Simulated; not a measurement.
# Eu2Ti2P2, PBE +U: a self-consistent calculation at fixed positions

Program: an electronic-structure code (development build), plane waves with its own PAW datasets. The cell is a known structure type with other elements put in, at an estimated volume. It was generated, and needn't be a real material.

## Input

Lengths are in Å, energies in eV and positions fractional. Keys for the starting density, mixing and convergence are left out.

```yaml
crystal:
  lattice:
    - [3.85711836, 0.0, 0.0]
    - [0.0, 3.85711836, 0.0]
    - [0.0, 0.0, 7.91177402]
  atoms:
    - { symbol: Eu, position: [0.25, 0.25, 0.67362] }
    - { symbol: Eu, position: [0.75, 0.75, 0.32638] }
    - { symbol: Ti, position: [0.25, 0.25, 0.0516] }
    - { symbol: Ti, position: [0.75, 0.75, 0.9484] }
    - { symbol: P, position: [0.25, 0.25, 0.3395] }
    - { symbol: P, position: [0.75, 0.75, 0.6605] }
kpoints:
  mp_grid: { grid: [5, 5, 3], shift: [0.5, 0.5, 0.0] }
magnetization:
  spin_polarized: true
scf:
  occupations: { method: fermi_dirac }
hamiltonian:
  pseudopotentials: { kind: paw }
  xc: pbe
  hubbard:
    projectors: atomic
    sites:
      - { species: Eu, l: f, u: 5.82, j: 0.71 }
      - { species: Ti, l: d, u: 5.29, j: 0.91 }
basis:
  ecutwfc: 420
```

## Result

- Free energy: -24036.7646 eV per cell, -4006.1274 eV per atom (its zero depends on the PAW datasets)
- Energy extrapolated to zero smearing: -24036.7058 eV per cell
- Valence electrons: 68
- k-points at the start of the run: 12
- Spin: collinear
- Total spin moment of the cell: about 16.2 μB

Electrons near each atom are the smooth valence density's integral over a sphere (radii in Å: Eu 1.40, Ti 1.40, P 1.39). The spheres may overlap, only waves up to 11 Å⁻¹ are summed, and the values aren't ionic charges. The spin moments are the program's own, from other spheres that don't overlap.

| Atom | Electrons | Spin moment, μB |
|---|---|---|
| Eu 1 | 15.14 | 6.60 |
| Eu 2 | 15.14 | 6.60 |
| Ti 3 | 10.96 | 0.97 |
| Ti 4 | 10.96 | 0.97 |
| P 5 | 4.93 | -0.17 |
| P 6 | 4.93 | -0.17 |

Long-wave Fourier components of the smooth valence density, as its integral over the cell times exp(-iG·r), in electrons:

| h k l | d, Å | Re | Im |
|---|---|---|---|
| 0 0 1 | 7.912 | 1.85 | 0.00 |
| 0 0 2 | 3.956 | -2.42 | 0.00 |
| 0 1 1 | 3.467 | 10.1 | 0.00 |
| 0 1 -1 | 3.467 | -10.1 | 0.00 |
| 1 0 1 | 3.467 | 10.1 | 0.00 |
| 1 0 -1 | 3.467 | -10.1 | 0.00 |
| 0 1 2 | 2.762 | -20.4 | 0.00 |
| 0 1 -2 | 2.762 | 20.4 | 0.00 |
| 1 0 2 | 2.762 | -20.4 | 0.00 |
| 1 0 -2 | 2.762 | 20.4 | 0.00 |
| 1 1 0 | 2.727 | -34.1 | 0.00 |
| 1 -1 0 | 2.727 | 34.1 | 0.00 |
| 0 0 3 | 2.637 | 27.1 | 0.00 |
| 1 1 1 | 2.579 | -3.04 | 0.00 |

A later search on this cell and these settings reached a state 2.1 meV per atom lower, so the state above isn't the ground state.
